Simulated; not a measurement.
# Rb2O6N2, PBEsol: a self-consistent calculation at fixed positions

Program: an electronic-structure code (development build), plane waves with its own PAW datasets. The cell is a known structure type with other elements put in, at an estimated volume, with no exact symmetry. It was generated, and needn't be a real material.

## Input

Lengths are in Å, energies in eV and positions fractional. Keys for the starting density, mixing and convergence are left out.

```yaml
crystal:
  lattice:
    - [5.56866653, 0.02091279, 0.00256087]
    - [0.01911878, 5.2562143, 0.00425117]
    - [0.00216797, 0.00393704, 4.7321282]
  atoms:
    - { symbol: Rb, position: [0.995984, 0.499578, 0.599315] }
    - { symbol: Rb, position: [0.503738, 0.000511, 0.399014] }
    - { symbol: O, position: [0.000132, 0.996254, 0.262153] }
    - { symbol: O, position: [0.497072, 0.506569, 0.738236] }
    - { symbol: O, position: [0.189893, 0.995057, 0.870368] }
    - { symbol: O, position: [0.808145, 0.00365, 0.875815] }
    - { symbol: O, position: [0.688021, 0.496291, 0.125123] }
    - { symbol: O, position: [0.318425, 0.496536, 0.132078] }
    - { symbol: "N", position: [0.998758, 0.011559, 0.99459] }
    - { symbol: "N", position: [0.498052, 0.499298, 0.994872] }
kpoints:
  mp_grid: { grid: [3, 4, 4], shift: [0.5, 0.5, 0.5] }
magnetization:
  spin_polarized: false
scf:
  occupations: { method: fermi_dirac, width: 0.0712 }
  lower_state_search: "off"
hamiltonian:
  pseudopotentials: { kind: paw }
  xc: pbesol
basis:
  ecutwfc: 420
```

## Result

- Free energy: -10550.9818 eV per cell, -1055.0982 eV per atom (its zero depends on the PAW datasets)
- Energy extrapolated to zero smearing: -10550.9818 eV per cell
- Valence electrons: 64
- k-points at the start of the run: 24
- Spin: not polarised

Electrons near each atom are the smooth valence density's integral over a sphere (radii in Å: Rb 1.40, O 0.95, N 1.02). The spheres may overlap, only waves up to 11 Å⁻¹ are summed, and the values aren't ionic charges.

| Atom | Electrons |
|---|---|
| Rb 1 | 7.48 |
| Rb 2 | 7.48 |
| O 3 | 5.96 |
| O 4 | 6.08 |
| O 5 | 6.06 |
| O 6 | 6.10 |
| O 7 | 6.06 |
| O 8 | 6.13 |
| N 9 | 7.04 |
| N 10 | 7.26 |

Long-wave Fourier components of the smooth valence density, as the integral over the cell of the density times exp(-iG·r), in electrons:

| h k l | d, Å | Re | Im |
|---|---|---|---|
| 1 0 0 | 5.569 | -0.38 | 0.33 |
| 0 1 0 | 5.256 | -0.02 | -0.20 |
| 0 0 1 | 4.732 | 11.5 | 0.07 |
| 1 1 0 | 3.837 | 14.0 | -0.14 |
| 1 -1 0 | 3.808 | 13.5 | 0.29 |
| 1 0 1 | 3.608 | -0.13 | 1.76 |
| 1 0 -1 | 3.604 | -0.35 | -1.51 |
| 0 1 1 | 3.520 | -0.21 | -2.05 |
| 0 1 -1 | 3.514 | 0.32 | 1.29 |
| 1 1 1 | 2.983 | 17.0 | -0.01 |
| 1 1 -1 | 2.978 | 15.9 | -0.25 |
| 1 -1 -1 | 2.968 | 16.2 | 0.31 |
| 1 -1 1 | 2.966 | 15.9 | -0.08 |
| 2 0 0 | 2.784 | 9.05 | 0.41 |

This state isn't known to be the ground state.
